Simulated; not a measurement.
# Cs2HgSe2O6, PBE: a self-consistent calculation at fixed positions

Program: an electronic-structure code (development build), plane waves with its own PAW datasets. The cell is a known structure type with other elements put in, at an estimated volume. It was generated, and needn't be a real material.

## Input

Lengths are in Å, energies in eV and positions fractional. Keys for the starting density, mixing and convergence are left out.

```yaml
crystal:
  lattice:
    - [5.921302, 0.0, 0.0]
    - [-2.960651, 5.128004, 0.0]
    - [-2.960651, 1.709335, 7.047777]
  atoms:
    - { symbol: Cs, position: [0.80169, 0.19831, 0.40497] }
    - { symbol: Cs, position: [0.19831, 0.80169, 0.59503] }
    - { symbol: Hg, position: [0.0, 0.0, 0.0] }
    - { symbol: Se, position: [0.63057, 0.36943, 0.89161] }
    - { symbol: Se, position: [0.36943, 0.63057, 0.10839] }
    - { symbol: O, position: [0.74897, 0.25103, 0.78901] }
    - { symbol: O, position: [0.74897, 0.70893, 0.78901] }
    - { symbol: O, position: [0.29107, 0.25103, 0.78901] }
    - { symbol: O, position: [0.25103, 0.74897, 0.21099] }
    - { symbol: O, position: [0.70893, 0.74897, 0.21099] }
    - { symbol: O, position: [0.25103, 0.29107, 0.21099] }
kpoints:
  mp_grid: { grid: [4, 4, 3], shift: [0.0, 0.0, 0.0] }
magnetization:
  spin_polarized: false
scf:
  occupations: { method: fermi_dirac }
  lower_state_search: "off"
hamiltonian:
  pseudopotentials: { kind: paw }
  xc: pbe
basis:
  ecutwfc: 420
```

## Result

- Free energy: -39494.7620 eV per cell, -3590.4329 eV per atom (its zero depends on the PAW datasets)
- Energy extrapolated to zero smearing: -39494.7620 eV per cell
- Valence electrons: 106
- k-points at the start of the run: 17
- Spin: not polarised

Electrons near each atom are the smooth valence density's integral over a sphere (radii in Å: Cs 1.40, Hg 1.40, Se 1.40, O 0.95). The spheres may overlap, only waves up to 11 Å⁻¹ are summed, and the values aren't ionic charges.

| Atom | Electrons |
|---|---|
| Cs 1 | 6.71 |
| Cs 2 | 6.71 |
| Hg 3 | 18.42 |
| Se 4 | 16.62 |
| Se 5 | 16.62 |
| O 6 | 5.69 |
| O 7 | 5.69 |
| O 8 | 5.69 |
| O 9 | 5.69 |
| O 10 | 5.69 |
| O 11 | 5.69 |

Long-wave Fourier components of the smooth valence density, as its integral over the cell times exp(-iG·r), in electrons:

| h k l | d, Å | Re | Im |
|---|---|---|---|
| 0 0 1 | 7.048 | 37.3 | 0.00 |
| 0 1 0 | 4.984 | -0.96 | 0.00 |
| 1 0 0 | 4.984 | -0.96 | 0.00 |
| 1 -1 -1 | 4.984 | -0.98 | 0.00 |
| 0 1 1 | 4.614 | 15.6 | 0.00 |
| 1 0 -1 | 4.614 | 15.6 | 0.00 |
| 1 -1 0 | 4.614 | 15.6 | 0.00 |
| 0 1 -1 | 3.681 | -17.4 | 0.00 |
| 1 0 1 | 3.681 | -17.4 | 0.00 |
| 1 -1 -2 | 3.681 | -17.4 | 0.00 |
| 0 0 2 | 3.524 | -4.08 | 0.00 |
| 0 1 2 | 3.263 | 39.7 | 0.00 |
| 1 0 -2 | 3.263 | 39.7 | 0.00 |
| 1 -1 1 | 3.263 | 39.7 | 0.00 |

This state isn't known to be the ground state.
